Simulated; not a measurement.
# Yb2O2Br2, PBE0: a self-consistent calculation at fixed positions

Program: an electronic-structure code (development build), plane waves with its own PAW datasets. The cell is a known structure type with other elements put in, at an estimated volume. It was generated, and needn't be a real material.

## Input

Lengths are in Å, energies in eV and positions fractional. Keys for the starting density, mixing and convergence are left out.

```yaml
crystal:
  lattice:
    - [3.944152, 0.0, 0.0]
    - [0.0, 3.944152, 0.0]
    - [0.0, 0.0, 6.657352]
  atoms:
    - { symbol: Yb, position: [0.0, 0.5, 0.18] }
    - { symbol: Yb, position: [0.5, 0.0, 0.82] }
    - { symbol: O, position: [0.0, 0.0, 0.0] }
    - { symbol: O, position: [0.5, 0.5, 0.0] }
    - { symbol: Br, position: [0.0, 0.5, 0.64] }
    - { symbol: Br, position: [0.5, 0.0, 0.36] }
kpoints:
  mp_grid: { grid: [3, 3, 2], shift: [0, 0, 0] }
magnetization:
  spin_polarized: false
scf:
  occupations: { method: fermi_dirac }
hamiltonian:
  pseudopotentials: { kind: paw }
  xc: pbe0
basis:
  ecutwfc: 420
```

## Result

The hybrid ran on the mesh above. Its free energy and density were then corrected to a 5×5×3 mesh, by adding the change that a PBE run showed between the two meshes.

- Free energy: -34294.6446 eV per cell, -5715.7741 eV per atom (its zero depends on the PAW datasets)
- Valence electrons: 74
- k-points at the start of the run: 6
- Spin: not polarised

Electrons near each atom are the smooth valence density's integral over a sphere (radii in Å: Yb 1.40, O 0.95, Br 1.40). The spheres may overlap, only waves up to 11 Å⁻¹ are summed, and the values aren't ionic charges.

| Atom | Electrons |
|---|---|
| Yb 1 | 21.96 |
| Yb 2 | 21.96 |
| O 3 | 5.68 |
| O 4 | 5.68 |
| Br 5 | 6.23 |
| Br 6 | 6.23 |

Long-wave Fourier components of the smooth valence density, as its integral over the cell times exp(-iG·r), in electrons:

| h k l | d, Å | Re | Im |
|---|---|---|---|
| 0 0 1 | 6.657 | 22.5 | 0.00 |
| 0 1 1 | 3.393 | 0.00 | 26.1 |
| 0 1 -1 | 3.393 | 0.00 | -26.1 |
| 1 0 1 | 3.393 | 0.00 | -26.1 |
| 1 0 -1 | 3.393 | 0.00 | 26.1 |
| 0 0 2 | 3.329 | -13.6 | 0.00 |
| 1 1 0 | 2.789 | -27.6 | 0.00 |
| 1 -1 0 | 2.789 | -27.6 | 0.00 |
| 1 1 1 | 2.572 | -1.82 | 0.00 |
| 1 1 -1 | 2.572 | -1.82 | 0.00 |
| 1 -1 1 | 2.572 | -1.82 | 0.00 |
| 1 -1 -1 | 2.572 | -1.82 | 0.00 |
| 0 1 2 | 2.544 | 0.00 | 26.5 |
| 0 1 -2 | 2.544 | 0.00 | -26.5 |

This state isn't known to be the ground state.
